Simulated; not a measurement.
# O12B4Gd4, PBE: a self-consistent calculation at fixed positions

Program: an electronic-structure code (development build), plane waves with its own PAW datasets. The cell is a slab in vacuum. It was generated, and needn't be a real material.

## Input

Lengths are in Å, energies in eV and positions fractional. Keys for the starting density, mixing and convergence are left out.

```yaml
crystal:
  lattice:
    - [4.189002, 0.0, 0.0]
    - [2.007431, -9.403786, 0.0]
    - [0.0, 0.0, 19.474603]
  atoms:
    - { symbol: O, position: [0.242697, 0.771059, 0.027407] }
    - { symbol: O, position: [0.630671, 0.923633, 0.195884] }
    - { symbol: O, position: [0.467074, 0.315856, 0.049103] }
    - { symbol: O, position: [0.885881, 0.450857, 0.233343] }
    - { symbol: O, position: [0.465863, 0.853568, 0.122877] }
    - { symbol: O, position: [0.874467, 0.994487, 0.288649] }
    - { symbol: O, position: [0.029237, 0.301628, 0.064397] }
    - { symbol: O, position: [0.438201, 0.439095, 0.23468] }
    - { symbol: O, position: [0.76315, 0.79251, 0.036396] }
    - { symbol: O, position: [0.180798, 0.922489, 0.19936] }
    - { symbol: O, position: [0.196629, 0.3726, 0.142364] }
    - { symbol: O, position: [0.623903, 0.504986, 0.295299] }
    - { symbol: B, position: [0.516607, 0.784623, 0.063423] }
    - { symbol: B, position: [0.930069, 0.949033, 0.226719] }
    - { symbol: B, position: [0.737404, 0.271918, 0.03834] }
    - { symbol: B, position: [0.171522, 0.418568, 0.200998] }
    - { symbol: Gd, position: [0.282317, 0.127973, 0.13204] }
    - { symbol: Gd, position: [0.7288, 0.258976, 0.303943] }
    - { symbol: Gd, position: [0.125069, 0.53149, 0.036754] }
    - { symbol: Gd, position: [0.554667, 0.662378, 0.217739] }
kpoints:
  mp_grid: { grid: [5, 2, 1], shift: [0.0, 0.5, 0.0] }
magnetization:
  spin_polarized: false
scf:
  occupations: { method: fermi_dirac }
  lower_state_search: "off"
hamiltonian:
  pseudopotentials: { kind: paw }
  xc: pbe
basis:
  ecutwfc: 420
```

## Result

- Free energy: -44720.4552 eV per cell, -2236.0228 eV per atom (its zero depends on the PAW datasets)
- Energy extrapolated to zero smearing: -44718.7779 eV per cell
- Valence electrons: 156
- k-points at the start of the run: 5
- Spin: not polarised

Electrons near each atom are the smooth valence density's integral over a sphere (radii in Å: O 0.95, B 1.15, Gd 1.40). The spheres may overlap, only waves up to 11 Å⁻¹ are summed, and the values aren't ionic charges.

| Atom | Electrons |
|---|---|
| O 1 | 5.71 |
| O 2 | 5.69 |
| O 3 | 6.10 |
| O 4 | 5.99 |
| O 5 | 5.83 |
| O 6 | 5.84 |
| O 7 | 5.86 |
| O 8 | 5.97 |
| O 9 | 5.96 |
| O 10 | 6.08 |
| O 11 | 6.04 |
| O 12 | 5.64 |
| B 13 | 6.67 |
| B 14 | 6.67 |
| B 15 | 5.39 |
| B 16 | 6.53 |
| Gd 17 | 15.88 |
| Gd 18 | 15.85 |
| Gd 19 | 15.83 |
| Gd 20 | 16.00 |

Long-wave Fourier components of the smooth valence density, as the integral over the cell of the density times exp(-iG·r), in electrons:

| h k l | d, Å | Re | Im |
|---|---|---|---|
| 0 0 1 | 19.475 | 66.5 | -109 |
| 0 0 2 | 9.737 | -27.9 | -53.3 |
| 0 1 0 | 9.404 | -16.8 | -8.51 |
| 0 1 1 | 8.468 | -18.4 | 12.8 |
| 0 1 -1 | 8.468 | 1.08 | -0.81 |
| 0 1 2 | 6.764 | 0.59 | 3.24 |
| 0 1 -2 | 6.764 | -10.2 | 9.30 |
| 0 0 3 | 6.492 | 4.91 | 3.48 |
| 0 1 3 | 5.342 | -26.4 | -12.8 |
| 0 1 -3 | 5.342 | -11.9 | -1.84 |
| 0 0 4 | 4.869 | 27.7 | -24.2 |
| 0 2 0 | 4.702 | -3.12 | 12.4 |
| 0 2 1 | 4.571 | 1.51 | 2.49 |
| 0 2 -1 | 4.571 | -14.1 | 9.90 |

This state isn't known to be the ground state. Spin polarisation was switched off, and a magnetic state may lie much lower.
